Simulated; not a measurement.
# Y2Au, a composed functional: a self-consistent calculation at fixed positions

Program: an electronic-structure code (development build), plane waves with its own PAW datasets. The cell is a known structure type with other elements put in, at an estimated volume. It was generated, and needn't be a real material.

## Input

Lengths are in Å, energies in eV and positions fractional. Keys for the starting density, mixing and convergence are left out.

```yaml
crystal:
  lattice:
    - [0.0, 3.541503, 3.541503]
    - [3.541503, 0.0, 3.541503]
    - [3.541503, 3.541503, 0.0]
  atoms:
    - { symbol: "Y", position: [0.25, 0.25, 0.25] }
    - { symbol: "Y", position: [0.75, 0.75, 0.75] }
    - { symbol: Au, position: [0.0, 0.0, 0.0] }
kpoints:
  mp_grid: { grid: [5, 5, 5], shift: [0.0, 0.0, 0.0] }
magnetization:
  spin_polarized: false
scf:
  occupations: { method: fermi_dirac }
  lower_state_search: "off"
hamiltonian:
  pseudopotentials: { kind: paw }
  xc: { exchange: rpbe, correlation: lda }
basis:
  ecutwfc: 420
```

## Result

- Free energy: -21056.6767 eV per cell, -7018.8922 eV per atom (its zero depends on the PAW datasets)
- Energy extrapolated to zero smearing: -21056.6152 eV per cell
- Valence electrons: 41
- k-points at the start of the run: 10
- Spin: not polarised

Electrons near each atom are the smooth valence density's integral over a sphere (radii in Å: Y 1.40, Au 1.40). The spheres may overlap, only waves up to 11 Å⁻¹ are summed, and the values aren't ionic charges.

| Atom | Electrons |
|---|---|
| Y 1 | 8.85 |
| Y 2 | 8.85 |
| Au 3 | 17.99 |

Long-wave Fourier components of the smooth valence density, as its integral over the cell times exp(-iG·r), in electrons:

| h k l | d, Å | Re | Im |
|---|---|---|---|
| 0 0 1 | 4.089 | 14.6 | 0.00 |
| 0 1 0 | 4.089 | 14.6 | 0.00 |
| 1 0 0 | 4.089 | 14.6 | 0.00 |
| 1 1 1 | 4.089 | 14.6 | 0.00 |
| 0 1 1 | 3.542 | 1.02 | 0.00 |
| 1 0 1 | 3.542 | 1.02 | 0.00 |
| 1 1 0 | 3.542 | 1.02 | 0.00 |
| 0 1 -1 | 2.504 | 18.0 | 0.00 |
| 1 0 -1 | 2.504 | 18.0 | 0.00 |
| 1 1 2 | 2.504 | 18.0 | 0.00 |
| 1 2 1 | 2.504 | 18.0 | 0.00 |
| 1 -1 0 | 2.504 | 18.0 | 0.00 |
| 2 1 1 | 2.504 | 18.0 | 0.00 |
| 0 1 2 | 2.136 | 7.63 | 0.00 |

This state isn't known to be the ground state.
